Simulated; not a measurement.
# CeZn2Mg, r2SCAN: a self-consistent calculation at fixed positions

Program: an electronic-structure code (development build), plane waves with its own PAW datasets. The cell is a slab in vacuum. It was generated, and needn't be a real material.

## Input

Lengths are in Å, energies in eV and positions fractional. Keys for the starting density, mixing and convergence are left out.

```yaml
crystal:
  lattice:
    - [4.932397, 0.0, 0.0]
    - [-2.386519, 4.286748, 0.0]
    - [0.0, 0.0, 14.707634]
  atoms:
    - { symbol: Ce, position: [0.809187, 0.214612, 0.159145] }
    - { symbol: Zn, position: [0.535065, 0.590533, 0.244222] }
    - { symbol: Zn, position: [0.042741, 0.854331, 0.134016] }
    - { symbol: Mg, position: [0.538211, 0.60756, 0.043407] }
kpoints:
  mp_grid: { grid: [4, 4, 1], shift: [0.5, 0.5, 0.0] }
magnetization:
  spin_polarized: false
scf:
  occupations: { method: fermi_dirac }
  lower_state_search: standard
hamiltonian:
  pseudopotentials: { kind: paw }
  xc: r2scan
basis:
  ecutwfc: 500
```

## Result

- Free energy: -15164.2621 eV per cell, -3791.0655 eV per atom (its zero depends on the PAW datasets)
- Energy extrapolated to zero smearing: -15164.1326 eV per cell
- Valence electrons: 46
- k-points at the start of the run: 8
- Spin: not polarised

Electrons near each atom are the smooth valence density's integral over a sphere (radii in Å: Ce 1.40, Zn 1.40, Mg 1.40). The spheres may overlap, only waves up to 11 Å⁻¹ are summed, and the values aren't ionic charges.

| Atom | Electrons |
|---|---|
| Ce 1 | 9.41 |
| Zn 2 | 11.08 |
| Zn 3 | 11.42 |
| Mg 4 | 8.84 |

Long-wave Fourier components of the smooth valence density, as its integral over the cell times exp(-iG·r), in electrons:

| h k l | d, Å | Re | Im |
|---|---|---|---|
| 0 0 1 | 14.708 | 23.9 | -32.8 |
| 0 0 2 | 7.354 | -8.69 | -25.8 |
| 0 0 3 | 4.902 | -11.9 | -3.19 |
| 1 0 0 | 4.310 | -5.25 | 7.96 |
| 0 1 0 | 4.287 | -6.87 | 11.4 |
| 1 -1 0 | 4.241 | 14.5 | 1.43 |
| 1 0 1 | 4.136 | 5.93 | 6.11 |
| 1 0 -1 | 4.136 | -6.10 | 1.10 |
| 0 1 1 | 4.115 | 5.49 | 10.7 |
| 0 1 -1 | 4.115 | -8.30 | 2.42 |
| 1 -1 1 | 4.075 | 7.32 | -9.84 |
| 1 -1 -1 | 4.075 | 6.07 | 8.56 |
| 1 0 2 | 3.718 | 4.77 | -8.95 |
| 1 0 -2 | 3.718 | -3.01 | 3.84 |

This state isn't known to be the ground state.
